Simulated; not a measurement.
# Cr2P2, PBE +U: a self-consistent calculation at fixed positions

Program: an electronic-structure code (development build), plane waves with its own PAW datasets. The cell is a known structure type with other elements put in, at an estimated volume. It was generated, and needn't be a real material.

## Input

Lengths are in Å, energies in eV and positions fractional. Keys for the starting density, mixing and convergence are left out.

```yaml
crystal:
  lattice:
    - [2.44965533, 2.44965533, 0.0]
    - [-2.44965533, 2.44965533, 0.0]
    - [0.0, 0.0, 4.89931065]
  atoms:
    - { symbol: Cr, position: [0.0, 0.0, 0.0], spin: 3.0 }
    - { symbol: Cr, position: [0.5, 0.5, 0.5], spin: 3.0 }
    - { symbol: P, position: [0.0, 0.0, 0.5] }
    - { symbol: P, position: [0.5, 0.5, 0.0] }
kpoints:
  mp_grid: { grid: [5, 5, 4], shift: [0.5, 0.5, 0.0] }
magnetization:
  spin_polarized: true
scf:
  occupations: { method: gaussian, width: 0.0328 }
hamiltonian:
  pseudopotentials: { kind: paw }
  xc: pbe
  hubbard:
    projectors: all-electron-ortho-atomic
    sites: [{ species: Cr, l: d, u_eff: 2.88 }]
basis:
  ecutwfc: 420
```

## Result

- Free energy: -8263.8408 eV per cell, -2065.9602 eV per atom (its zero depends on the PAW datasets)
- Energy extrapolated to zero smearing: -8263.8403 eV per cell
- Valence electrons: 38
- k-points at the start of the run: 18
- Spin: collinear
- Total spin moment of the cell: about 6.2 μB

Electrons near each atom are the smooth valence density's integral over a sphere (radii in Å: Cr 1.40, P 1.39). The spheres may overlap, only waves up to 11 Å⁻¹ are summed, and the values aren't ionic charges. The spin moments are the program's own, from other spheres that don't overlap.

| Atom | Electrons | Spin moment, μB |
|---|---|---|
| Cr 1 | 13.47 | 3.04 |
| Cr 2 | 13.47 | 3.04 |
| P 3 | 4.83 | -0.26 |
| P 4 | 4.83 | -0.26 |

Long-wave Fourier components of the smooth valence density, as the integral over the cell of the density times exp(-iG·r), in electrons:

| h k l | d, Å | Re | Im |
|---|---|---|---|
| 0 1 1 | 2.829 | 14.9 | 0.00 |
| 0 1 -1 | 2.829 | 14.9 | 0.00 |
| 1 0 1 | 2.829 | 14.9 | 0.00 |
| 1 0 -1 | 2.829 | 14.9 | 0.00 |
| 1 1 0 | 2.450 | 18.1 | 0.00 |
| 1 -1 0 | 2.450 | 18.1 | 0.00 |
| 0 0 2 | 2.450 | 18.1 | 0.00 |
| 0 2 0 | 1.732 | 11.2 | 0.00 |
| 2 0 0 | 1.732 | 11.2 | 0.00 |
| 1 1 2 | 1.732 | 11.2 | 0.00 |
| 1 1 -2 | 1.732 | 11.2 | 0.00 |
| 1 -1 2 | 1.732 | 11.2 | 0.00 |
| 1 -1 -2 | 1.732 | 11.2 | 0.00 |
| 1 2 1 | 1.477 | 9.24 | 0.00 |

This state isn't known to be the ground state.
